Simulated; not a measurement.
# Cl6Ir2, PBE: a self-consistent calculation at fixed positions

Program: an electronic-structure code (development build), plane waves with its own PAW datasets. The cell is a known structure type with other elements put in, then strained and with its atoms displaced. It was generated, and needn't be a real material.

## Input

Lengths are in Å, energies in eV and positions fractional. Keys for the starting density, mixing and convergence are left out.

```yaml
crystal:
  lattice:
    - [5.963164, -0.055999, -0.071812]
    - [3.030381, -5.316155, -0.026251]
    - [1.992463, -0.007507, -5.828581]
  atoms:
    - { symbol: Cl, position: [0.416415, 0.628213, 0.232292] }
    - { symbol: Cl, position: [0.900247, 0.629433, 0.782137] }
    - { symbol: Cl, position: [0.554245, 0.375068, 0.752711] }
    - { symbol: Cl, position: [0.067924, 0.347906, 0.228855] }
    - { symbol: Ir, position: [0.17802, 0.659186, 0.948088], spin: 1, spin_axis: [-0.07533, 0.28651, 0.95511] }
    - { symbol: Ir, position: [0.855877, 0.302414, 0.974108], spin: 1, spin_axis: [-0.46673, 0.67888, 0.56682] }
    - { symbol: Cl, position: [0.206933, 0.025643, 0.810425] }
    - { symbol: Cl, position: [0.71679, 0.987554, 0.258275] }
kpoints:
  mp_grid: { grid: [4, 4, 3], shift: [0.0, 0.0, 0.0] }
magnetization:
  noncollinear: true
  spin_orbit: false
scf:
  occupations: { method: methfessel_paxton, width: 0.0472 }
hamiltonian:
  pseudopotentials: { kind: paw }
  xc: pbe
basis:
  ecutwfc: 420
```

## Result

- Free energy: -30348.3892 eV per cell, -3793.5487 eV per atom (its zero depends on the PAW datasets)
- Energy extrapolated to zero smearing: -30348.3892 eV per cell
- Valence electrons: 76
- k-points at the start of the run: 26
- Spin: spinor wavefunctions, with every site's spin moment under 0.01 μB

Electrons near each atom are the smooth valence density's integral over a sphere (radii in Å: Cl 1.28, Ir 1.40). The spheres may overlap, only waves up to 11 Å⁻¹ are summed, and the values aren't ionic charges.

| Atom | Electrons |
|---|---|
| Cl 1 | 6.18 |
| Cl 2 | 6.38 |
| Cl 3 | 6.46 |
| Cl 4 | 6.18 |
| Ir 5 | 16.09 |
| Ir 6 | 16.40 |
| Cl 7 | 6.81 |
| Cl 8 | 6.11 |

Long-wave Fourier components of the smooth valence density, as its integral over the cell times exp(-iG·r), in electrons:

| h k l | d, Å | Re | Im |
|---|---|---|---|
| 0 0 1 | 5.804 | 32.4 | 6.31 |
| 0 1 0 | 5.287 | -15.8 | -2.32 |
| 1 1 0 | 5.001 | 13.7 | -0.85 |
| 1 0 0 | 4.923 | 14.1 | -1.44 |
| 1 1 1 | 4.505 | 13.5 | 1.85 |
| 1 0 1 | 4.460 | 17.1 | 1.50 |
| 0 1 -1 | 3.917 | -9.17 | 2.22 |
| 0 1 1 | 3.901 | -10.7 | -5.15 |
| 1 1 -1 | 3.332 | 10.0 | -5.83 |
| 1 0 -1 | 3.304 | 9.96 | -6.04 |
| 1 2 0 | 3.012 | -21.6 | -2.51 |
| 1 -1 0 | 2.961 | -16.8 | 4.84 |
| 2 1 1 | 2.945 | 16.9 | 2.38 |
| 1 1 2 | 2.912 | 7.68 | 2.42 |

This state isn't known to be the ground state.
